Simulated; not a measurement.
# HfNiSnF6CrHg, a composed functional: a self-consistent calculation at fixed positions

Program: an electronic-structure code (development build), plane waves with its own PAW datasets. The cell is a stack of two films. It was generated, and needn't be a real material.

## Input

Lengths are in Å, energies in eV and positions fractional. Keys for the starting density, mixing and convergence are left out.

```yaml
crystal:
  lattice:
    - [4.804428, -0.020169, 0.002648]
    - [2.420833, -4.397325, 0.03292]
    - [0.004758, -0.061497, 8.622382]
  atoms:
    - { symbol: Hf, position: [0.816304, 0.644123, 0.19469] }
    - { symbol: Ni, position: [0.143006, 0.007909, 0.04315], spin: 2.0 }
    - { symbol: Sn, position: [0.140997, 0.019931, 0.304473] }
    - { symbol: F, position: [0.611068, 0.406701, 0.760875] }
    - { symbol: F, position: [0.063806, 0.51384, 0.524765] }
    - { symbol: F, position: [0.469053, 0.598431, 0.368372] }
    - { symbol: F, position: [0.980956, 0.953804, 0.46163] }
    - { symbol: F, position: [0.49274, 0.908761, 0.673564] }
    - { symbol: F, position: [0.035443, 0.794702, 0.813743] }
    - { symbol: Cr, position: [0.283484, 0.656168, 0.621006], spin: 3.0 }
    - { symbol: Hg, position: [0.559279, 0.06344, 0.944804] }
kpoints:
  mp_grid: { grid: [4, 4, 2], shift: [0.0, 0.0, 0.5] }
magnetization:
  spin_polarized: true
scf:
  occupations: { method: fermi_dirac, width: 0.0173 }
hamiltonian:
  pseudopotentials: { kind: paw }
  xc: { exchange: r2scan, correlation: pbe }
basis:
  ecutwfc: 500
```

## Result

- Free energy: -49676.9686 eV per cell, -4516.0881 eV per atom (its zero depends on the PAW datasets)
- Energy extrapolated to zero smearing: -49676.9686 eV per cell
- Valence electrons: 134
- k-points at the start of the run: 16
- Spin: collinear
- Total spin moment of the cell: about 4.0 μB

Electrons near each atom are the smooth valence density's integral over a sphere (radii in Å: Hf 1.40, Ni 1.38, Sn 1.40, F 0.96, Cr 1.40, Hg 1.40). The spheres may overlap, only waves up to 11 Å⁻¹ are summed, and the values aren't ionic charges. The spin moments are the program's own, from other spheres that don't overlap.

| Atom | Electrons | Spin moment, μB |
|---|---|---|
| Hf 1 | 23.67 | 0.11 |
| Ni 2 | 17.69 | 0.59 |
| Sn 3 | 13.52 | 0.00 |
| F 4 | 6.74 | 0.01 |
| F 5 | 6.81 | 0.04 |
| F 6 | 6.80 | 0.02 |
| F 7 | 7.02 | 0.01 |
| F 8 | 6.71 | 0.01 |
| F 9 | 6.73 | 0.00 |
| Cr 10 | 13.98 | 2.26 |
| Hg 11 | 18.62 | 0.01 |

Long-wave Fourier components of the smooth valence density, as its integral over the cell times exp(-iG·r), in electrons:

| h k l | d, Å | Re | Im |
|---|---|---|---|
| 0 0 1 | 8.622 | 10.8 | -10.6 |
| 0 1 0 | 4.387 | 18.0 | 29.2 |
| 0 0 2 | 4.311 | -1.55 | -9.00 |
| 1 1 0 | 4.229 | 3.21 | -7.61 |
| 1 0 0 | 4.199 | 8.50 | -6.83 |
| 0 1 1 | 3.933 | 33.1 | -9.69 |
| 0 1 -1 | 3.887 | 19.0 | -11.8 |
| 1 1 1 | 3.809 | -41.0 | 8.31 |
| 1 1 -1 | 3.785 | 7.80 | -15.6 |
| 1 0 -1 | 3.784 | -13.3 | 34.6 |
| 1 0 1 | 3.766 | 4.88 | -10.7 |
| 0 1 2 | 3.097 | 38.6 | -1.01 |
| 0 1 -2 | 3.053 | 7.75 | -28.0 |
| 1 1 2 | 3.031 | -5.96 | 20.3 |

This state isn't known to be the ground state.
